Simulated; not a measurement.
# Th4Ga2, r2SCAN: a self-consistent calculation at fixed positions

Program: an electronic-structure code (development build), plane waves with its own PAW datasets. The cell matches entry 1524527 of the Crystallography Open Database, at 1.038 times its volume per atom.

## Input

Lengths are in Å, energies in eV and positions fractional. Keys for the starting density, mixing and convergence are left out.

```yaml
crystal:
  lattice:
    - [0.0, 0.0, 6.024969]
    - [3.78763, -3.78763, 3.012484]
    - [3.78763, 3.78763, -3.012484]
  atoms:
    - { symbol: Th, position: [0.6594, 0.5, 0.8188] }
    - { symbol: Th, position: [0.1594, 0.1812, 0.5] }
    - { symbol: Th, position: [0.3406, 0.5, 0.1812] }
    - { symbol: Th, position: [0.8406, 0.8188, 0.5] }
    - { symbol: Ga, position: [0.25, 0.0, 0.0] }
    - { symbol: Ga, position: [0.75, 0.0, 0.0] }
kpoints:
  mp_grid: { grid: [4, 4, 4], shift: [0.0, 0.0, 0.0] }
magnetization:
  spin_polarized: false
scf:
  occupations: { method: fermi_dirac }
  lower_state_search: "off"
hamiltonian:
  pseudopotentials: { kind: paw }
  xc: r2scan
basis:
  ecutwfc: 500
```

## Result

- Free energy: -60561.2177 eV per cell, -10093.5363 eV per atom (its zero depends on the PAW datasets)
- Energy extrapolated to zero smearing: -60561.0968 eV per cell
- Valence electrons: 74
- k-points at the start of the run: 13
- Spin: not polarised

Electrons near each atom are the smooth valence density's integral over a sphere (radii in Å: Th 1.40, Ga 1.40). The spheres may overlap, only waves up to 11 Å⁻¹ are summed, and the values aren't ionic charges.

| Atom | Electrons |
|---|---|
| Th 1 | 8.51 |
| Th 2 | 8.51 |
| Th 3 | 8.51 |
| Th 4 | 8.51 |
| Ga 5 | 12.13 |
| Ga 6 | 12.13 |

Long-wave Fourier components of the smooth valence density, as its integral over the cell times exp(-iG·r), in electrons:

| h k l | d, Å | Re | Im |
|---|---|---|---|
| 0 1 0 | 5.356 | 13.4 | 0.00 |
| 0 0 1 | 5.356 | 13.4 | 0.00 |
| 0 1 1 | 3.788 | 11.1 | 0.00 |
| 0 1 -1 | 3.788 | 11.1 | 0.00 |
| 2 1 -1 | 3.013 | -3.46 | 0.00 |
| 1 1 1 | 2.953 | 10.9 | 0.00 |
| 1 2 0 | 2.953 | -10.9 | 0.00 |
| 1 -1 -1 | 2.953 | -10.9 | 0.00 |
| 1 0 1 | 2.953 | -10.9 | 0.00 |
| 1 0 -2 | 2.953 | 10.9 | 0.00 |
| 1 1 -2 | 2.953 | -10.9 | 0.00 |
| 1 2 -1 | 2.953 | 10.9 | 0.00 |
| 1 -1 0 | 2.953 | 10.9 | 0.00 |
| 0 2 0 | 2.678 | 19.0 | 0.00 |

This state isn't known to be the ground state.
